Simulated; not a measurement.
# Au2InTb, a composed functional: a self-consistent calculation at fixed positions

Program: an electronic-structure code (development build), plane waves with its own PAW datasets. The cell is a known structure type with other elements put in, at an estimated volume. It was generated, and needn't be a real material.

## Input

Lengths are in Å, energies in eV and positions fractional. Keys for the starting density, mixing and convergence are left out.

```yaml
crystal:
  lattice:
    - [0.0, 3.429191, 3.429191]
    - [3.429191, 0.0, 3.429191]
    - [3.429191, 3.429191, 0.0]
  atoms:
    - { symbol: Au, position: [0.25, 0.25, 0.25] }
    - { symbol: Au, position: [0.75, 0.75, 0.75] }
    - { symbol: In, position: [0.0, 0.0, 0.0] }
    - { symbol: Tb, position: [0.5, 0.5, 0.5] }
kpoints:
  mp_grid: { grid: [5, 5, 5], shift: [0.0, 0.0, 0.0] }
magnetization:
  spin_polarized: false
scf:
  occupations: { method: fermi_dirac }
  lower_state_search: "off"
hamiltonian:
  pseudopotentials: { kind: paw }
  xc: { exchange: { rpbe: 0.6, b88: 0.4 }, correlation: lda }
basis:
  ecutwfc: 420
```

## Result

- Free energy: -42235.3894 eV per cell, -10558.8473 eV per atom (its zero depends on the PAW datasets)
- Energy extrapolated to zero smearing: -42235.1160 eV per cell
- Valence electrons: 70
- k-points at the start of the run: 10
- Spin: not polarised

Electrons near each atom are the smooth valence density's integral over a sphere (radii in Å: Au 1.40, In 1.40, Tb 1.40). The spheres may overlap, only waves up to 11 Å⁻¹ are summed, and the values aren't ionic charges.

| Atom | Electrons |
|---|---|
| Au 1 | 18.00 |
| Au 2 | 18.00 |
| In 3 | 11.55 |
| Tb 4 | 17.02 |

Long-wave Fourier components of the smooth valence density, as its integral over the cell times exp(-iG·r), in electrons:

| h k l | d, Å | Re | Im |
|---|---|---|---|
| 0 0 1 | 3.960 | -4.68 | 0.00 |
| 0 1 0 | 3.960 | -4.68 | 0.00 |
| 1 0 0 | 3.960 | -4.68 | 0.00 |
| 1 1 1 | 3.960 | -4.68 | 0.00 |
| 0 1 1 | 3.429 | -4.91 | 0.00 |
| 1 0 1 | 3.429 | -4.91 | 0.00 |
| 1 1 0 | 3.429 | -4.91 | 0.00 |
| 0 1 -1 | 2.425 | 34.5 | 0.00 |
| 1 0 -1 | 2.425 | 34.5 | 0.00 |
| 1 1 2 | 2.425 | 34.5 | 0.00 |
| 1 2 1 | 2.425 | 34.5 | 0.00 |
| 1 -1 0 | 2.425 | 34.5 | 0.00 |
| 2 1 1 | 2.425 | 34.5 | 0.00 |
| 0 1 2 | 2.068 | -3.12 | 0.00 |

A later search on this cell and these settings reached a state 21 meV per atom lower, so the state above isn't the ground state.
